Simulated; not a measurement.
# Cu4Sc4O8, PBE: a self-consistent calculation at fixed positions

Program: an electronic-structure code (development build), plane waves with its own PAW datasets. The cell matches entry 4000162 of the Crystallography Open Database, at 1.037 times its volume per atom.

## Input

Lengths are in Å, energies in eV and positions fractional. Keys for the starting density, mixing and convergence are left out.

```yaml
crystal:
  lattice:
    - [3.25781067, 0.0, 0.0]
    - [-1.62890534, 2.82134381, 0.0]
    - [0.0, 0.0, 23.09075305]
  atoms:
    - { symbol: Cu, position: [0.3333, 0.6667, 0.125] }
    - { symbol: Cu, position: [0.3333, 0.6667, 0.625] }
    - { symbol: Cu, position: [0.6666, 0.3333, 0.375] }
    - { symbol: Cu, position: [0.6666, 0.3333, 0.875] }
    - { symbol: Sc, position: [0.0, 0.0, 0.0] }
    - { symbol: Sc, position: [0.0, 0.0, 0.5] }
    - { symbol: Sc, position: [0.0, 0.0, 0.25] }
    - { symbol: Sc, position: [0.0, 0.0, 0.75] }
    - { symbol: O, position: [0.3333, 0.6667, 0.044765] }
    - { symbol: O, position: [0.3333, 0.6667, 0.544765] }
    - { symbol: O, position: [0.6666, 0.3333, 0.294765] }
    - { symbol: O, position: [0.6666, 0.3333, 0.794765] }
    - { symbol: O, position: [0.3333, 0.6667, 0.205235] }
    - { symbol: O, position: [0.3333, 0.6667, 0.705235] }
    - { symbol: O, position: [0.6667, 0.3334, 0.455235] }
    - { symbol: O, position: [0.6667, 0.3334, 0.955235] }
kpoints:
  mp_grid: { grid: [6, 6, 1], shift: [0.0, 0.0, 0.5] }
magnetization:
  spin_polarized: true
scf:
  occupations: { method: cold, width: 0.0104 }
hamiltonian:
  pseudopotentials: { kind: paw }
  xc: pbe
total_charge: 1
basis:
  ecutwfc: 420
```

## Result

- Free energy: -39610.1699 eV per cell, -2475.6356 eV per atom (its zero depends on the PAW datasets)
- Energy extrapolated to zero smearing: -39610.1696 eV per cell
- Valence electrons: 167
- k-points at the start of the run: 20
- Spin: collinear
- Total spin moment of the cell: about 1.1 μB

Electrons near each atom are the smooth valence density's integral over a sphere (radii in Å: Cu 1.40, Sc 1.40, O 0.95). The spheres may overlap, only waves up to 11 Å⁻¹ are summed, and the values aren't ionic charges. The spin moments are the program's own, from other spheres that don't overlap.

| Atom | Electrons | Spin moment, μB |
|---|---|---|
| Cu 1 | 18.80 | 0.20 |
| Cu 2 | 18.80 | 0.20 |
| Cu 3 | 18.80 | 0.20 |
| Cu 4 | 18.80 | 0.20 |
| Sc 5 | 9.82 | 0.00 |
| Sc 6 | 9.82 | 0.00 |
| Sc 7 | 9.82 | 0.00 |
| Sc 8 | 9.82 | 0.00 |
| O 9 | 5.73 | 0.01 |
| O 10 | 5.73 | 0.01 |
| O 11 | 5.73 | 0.01 |
| O 12 | 5.73 | 0.01 |
| O 13 | 5.73 | 0.01 |
| O 14 | 5.73 | 0.01 |
| O 15 | 5.73 | 0.01 |
| O 16 | 5.73 | 0.01 |

Long-wave Fourier components of the smooth valence density, as its integral over the cell times exp(-iG·r), in electrons:

| h k l | d, Å | Re | Im |
|---|---|---|---|
| 0 0 4 | 5.773 | -14.0 | 0.00 |
| 0 0 8 | 2.886 | 59.4 | 0.00 |
| 1 -1 0 | 2.821 | -21.7 | -0.01 |
| 1 0 0 | 2.821 | -21.7 | -0.01 |
| 0 1 0 | 2.821 | -21.7 | 0.00 |
| 1 -1 2 | 2.741 | 63.6 | 0.02 |
| 1 -1 -2 | 2.741 | -63.6 | -0.02 |
| 1 0 2 | 2.741 | -63.6 | -0.02 |
| 1 0 -2 | 2.741 | 63.6 | 0.02 |
| 0 1 2 | 2.741 | 63.6 | 0.00 |
| 0 1 -2 | 2.741 | -63.6 | 0.00 |
| 1 -1 4 | 2.535 | 41.3 | 0.01 |
| 1 -1 -4 | 2.535 | 41.3 | 0.01 |
| 1 0 4 | 2.535 | 41.3 | 0.01 |

This state isn't known to be the ground state.
